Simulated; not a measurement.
# N2U2Br2, r2SCAN: a self-consistent calculation at fixed positions

Program: an electronic-structure code (development build), plane waves with its own PAW datasets. The cell matches entry 1537497 of the Crystallography Open Database, at 1.000 times its volume per atom.

## Input

Lengths are in Å, energies in eV and positions fractional. Keys for the starting density, mixing and convergence are left out.

```yaml
crystal:
  lattice:
    - [3.943821, 0.0, 0.0]
    - [0.0, 3.943821, 0.0]
    - [0.0, 0.0, 7.949639]
  atoms:
    - { symbol: "N", position: [0.0, 0.0, 0.0] }
    - { symbol: "N", position: [0.5, 0.5, 0.0] }
    - { symbol: U, position: [0.0, 0.5, 0.144] }
    - { symbol: U, position: [0.5, 0.0, 0.856] }
    - { symbol: Br, position: [0.0, 0.5, 0.65] }
    - { symbol: Br, position: [0.5, 0.0, 0.35] }
kpoints:
  mp_grid: { grid: [5, 5, 3], shift: [0.0, 0.0, 0.0] }
magnetization:
  spin_polarized: false
scf:
  occupations: { method: fermi_dirac, width: 0.085 }
  lower_state_search: standard
hamiltonian:
  pseudopotentials: { kind: paw }
  xc: r2scan
basis:
  ecutwfc: 500
```

## Result

- Free energy: -34562.7570 eV per cell, -5760.4595 eV per atom (its zero depends on the PAW datasets)
- Energy extrapolated to zero smearing: -34562.5389 eV per cell
- Valence electrons: 52
- k-points at the start of the run: 12
- Spin: not polarised

Electrons near each atom are the smooth valence density's integral over a sphere (radii in Å: N 1.02, U 1.40, Br 1.40). The spheres may overlap, only waves up to 11 Å⁻¹ are summed, and the values aren't ionic charges.

| Atom | Electrons |
|---|---|
| N 1 | 5.06 |
| N 2 | 5.06 |
| U 3 | 11.00 |
| U 4 | 11.00 |
| Br 5 | 6.13 |
| Br 6 | 6.13 |

Long-wave Fourier components of the smooth valence density, as the integral over the cell of the density times exp(-iG·r), in electrons:

| h k l | d, Å | Re | Im |
|---|---|---|---|
| 0 0 1 | 7.950 | 17.1 | 0.00 |
| 0 0 2 | 3.975 | 2.13 | 0.00 |
| 0 1 1 | 3.533 | 0.00 | 4.73 |
| 0 1 -1 | 3.533 | 0.00 | -4.73 |
| 1 0 1 | 3.533 | 0.00 | -4.73 |
| 1 0 -1 | 3.533 | 0.00 | 4.73 |
| 0 1 2 | 2.800 | 0.00 | 14.3 |
| 0 1 -2 | 2.800 | 0.00 | -14.3 |
| 1 0 2 | 2.800 | 0.00 | -14.3 |
| 1 0 -2 | 2.800 | 0.00 | 14.3 |
| 1 1 0 | 2.789 | -7.90 | 0.00 |
| 1 -1 0 | 2.789 | -7.90 | 0.00 |
| 0 0 3 | 2.650 | 2.33 | 0.00 |
| 1 1 1 | 2.631 | 3.42 | 0.00 |

This state isn't known to be the ground state.
